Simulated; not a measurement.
# CdCN2, a composed functional with spin-orbit coupling: a self-consistent calculation at fixed positions

Program: an electronic-structure code (development build), plane waves with its own PAW datasets. The cell is strained, with displaced atoms. It was generated, and needn't be a real material.

## Input

Lengths are in Å, energies in eV and positions fractional. Keys for the starting density, mixing and convergence are left out.

```yaml
crystal:
  lattice:
    - [3.529097, -0.00611, -0.002668]
    - [-1.76984, 3.085917, -0.011656]
    - [-0.000138, -2.075844, 4.896273]
  atoms:
    - { symbol: Cd, position: [0.982259, 0.993211, 0.987587] }
    - { symbol: C, position: [0.501614, 0.00716, 0.494176] }
    - { symbol: "N", position: [0.428776, 0.839799, 0.249338] }
    - { symbol: "N", position: [0.594226, 0.15654, 0.746571] }
kpoints:
  mp_grid: { grid: [4, 4, 2], shift: [0, 0, 0] }
magnetization:
  noncollinear: true
  spin_orbit: true
scf:
  occupations: { method: fermi_dirac }
hamiltonian:
  pseudopotentials: { kind: paw_fr }
  xc:
    exchange: pbe
    correlation: pbe
    exx: { coeff: 0.445, omega: 0.266 }
basis:
  ecutwfc: 420
```

## Result

The hybrid ran on the mesh above. Its free energy and density were then corrected to a 6×6×4 mesh, by adding the change that a PBE run showed between the two meshes.

- Free energy: -9275.3986 eV per cell, -2318.8496 eV per atom (its zero depends on the PAW datasets)
- Valence electrons: 34
- k-points at the start of the run: 20
- Spin: spinor wavefunctions, with every site's spin moment under 0.01 μB

Electrons near each atom are the smooth valence density's integral over a sphere (radii in Å: Cd 1.40, C 1.06, N 1.02). The spheres may overlap, only waves up to 11 Å⁻¹ are summed, and the values aren't ionic charges.

| Atom | Electrons |
|---|---|
| Cd 1 | 18.61 |
| C 2 | 5.30 |
| N 3 | 5.43 |
| N 4 | 5.37 |

Long-wave Fourier components of the smooth valence density, as the integral over the cell of the density times exp(-iG·r), in electrons:

| h k l | d, Å | Re | Im |
|---|---|---|---|
| 0 0 1 | 4.888 | 13.7 | 1.21 |
| 0 1 -1 | 3.022 | 5.48 | -0.30 |
| 1 -1 0 | 3.001 | 5.14 | 1.38 |
| 1 0 0 | 2.991 | 5.23 | 1.96 |
| 0 1 0 | 2.833 | 18.5 | 0.52 |
| 1 -1 1 | 2.833 | 17.9 | 1.81 |
| 1 0 -1 | 2.828 | 18.2 | 0.05 |
| 0 0 2 | 2.444 | 7.21 | 1.79 |
| 0 1 -2 | 2.369 | 9.79 | -1.41 |
| 1 -1 -1 | 2.349 | 10.2 | 0.09 |
| 1 0 1 | 2.342 | 9.80 | 2.30 |
| 1 -1 2 | 2.123 | 12.6 | 1.87 |
| 1 0 -2 | 2.123 | 12.8 | -0.70 |
| 0 1 1 | 2.116 | 12.5 | 1.28 |

This state isn't known to be the ground state.
